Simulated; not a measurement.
# LuRu2Si2, PBEsol: a self-consistent calculation at fixed positions

Program: an electronic-structure code (development build), plane waves with its own PAW datasets. The cell is strained, with displaced atoms. It was generated, and needn't be a real material.

## Input

Lengths are in Å, energies in eV and positions fractional. Keys for the starting density, mixing and convergence are left out.

```yaml
crystal:
  lattice:
    - [0.023101, 4.100956, -0.025944]
    - [4.068957, 0.023101, 0.025485]
    - [2.017, 2.091581, -4.70993]
  atoms:
    - { symbol: Lu, position: [0.992929, 0.001996, 0.000467] }
    - { symbol: Ru, position: [0.736517, 0.250846, 0.50554] }
    - { symbol: Ru, position: [0.259776, 0.748938, 0.488592] }
    - { symbol: Si, position: [0.269934, 0.292064, 0.453896] }
    - { symbol: Si, position: [0.720779, 0.715397, 0.555638] }
kpoints:
  mp_grid: { grid: [5, 5, 4], shift: [0.0, 0.0, 0.0] }
magnetization:
  spin_polarized: false
scf:
  occupations: { method: fermi_dirac }
  lower_state_search: "off"
hamiltonian:
  pseudopotentials: { kind: paw }
  xc: pbesol
basis:
  ecutwfc: 420
```

## Result

- Free energy: -27482.3388 eV per cell, -5496.4678 eV per atom (its zero depends on the PAW datasets)
- Energy extrapolated to zero smearing: -27482.2850 eV per cell
- Valence electrons: 65
- k-points at the start of the run: 51
- Spin: not polarised

Electrons near each atom are the smooth valence density's integral over a sphere (radii in Å: Lu 1.40, Ru 1.40, Si 1.40). The spheres may overlap, only waves up to 11 Å⁻¹ are summed, and the values aren't ionic charges.

| Atom | Electrons |
|---|---|
| Lu 1 | 22.96 |
| Ru 2 | 16.49 |
| Ru 3 | 16.51 |
| Si 4 | 6.05 |
| Si 5 | 5.84 |

Long-wave Fourier components of the smooth valence density, as its integral over the cell times exp(-iG·r), in electrons:

| h k l | d, Å | Re | Im |
|---|---|---|---|
| 0 0 1 | 4.709 | -9.48 | -0.40 |
| 1 0 1 | 3.777 | 19.2 | 0.82 |
| 0 1 0 | 3.752 | 18.2 | -0.22 |
| 1 0 0 | 3.742 | 16.9 | 0.81 |
| 0 1 1 | 3.718 | 20.3 | -0.25 |
| 1 1 1 | 2.905 | -0.12 | -0.17 |
| 1 -1 0 | 2.872 | -0.09 | 0.88 |
| 1 0 2 | 2.508 | 16.2 | 0.59 |
| 0 1 -1 | 2.501 | 15.0 | -0.15 |
| 1 0 -1 | 2.478 | 17.5 | 0.72 |
| 1 1 2 | 2.472 | 29.8 | 1.24 |
| 1 1 0 | 2.472 | 29.9 | 0.71 |
| 1 -1 1 | 2.471 | 29.9 | 1.23 |
| 0 1 2 | 2.471 | 13.6 | -0.36 |

This state isn't known to be the ground state.
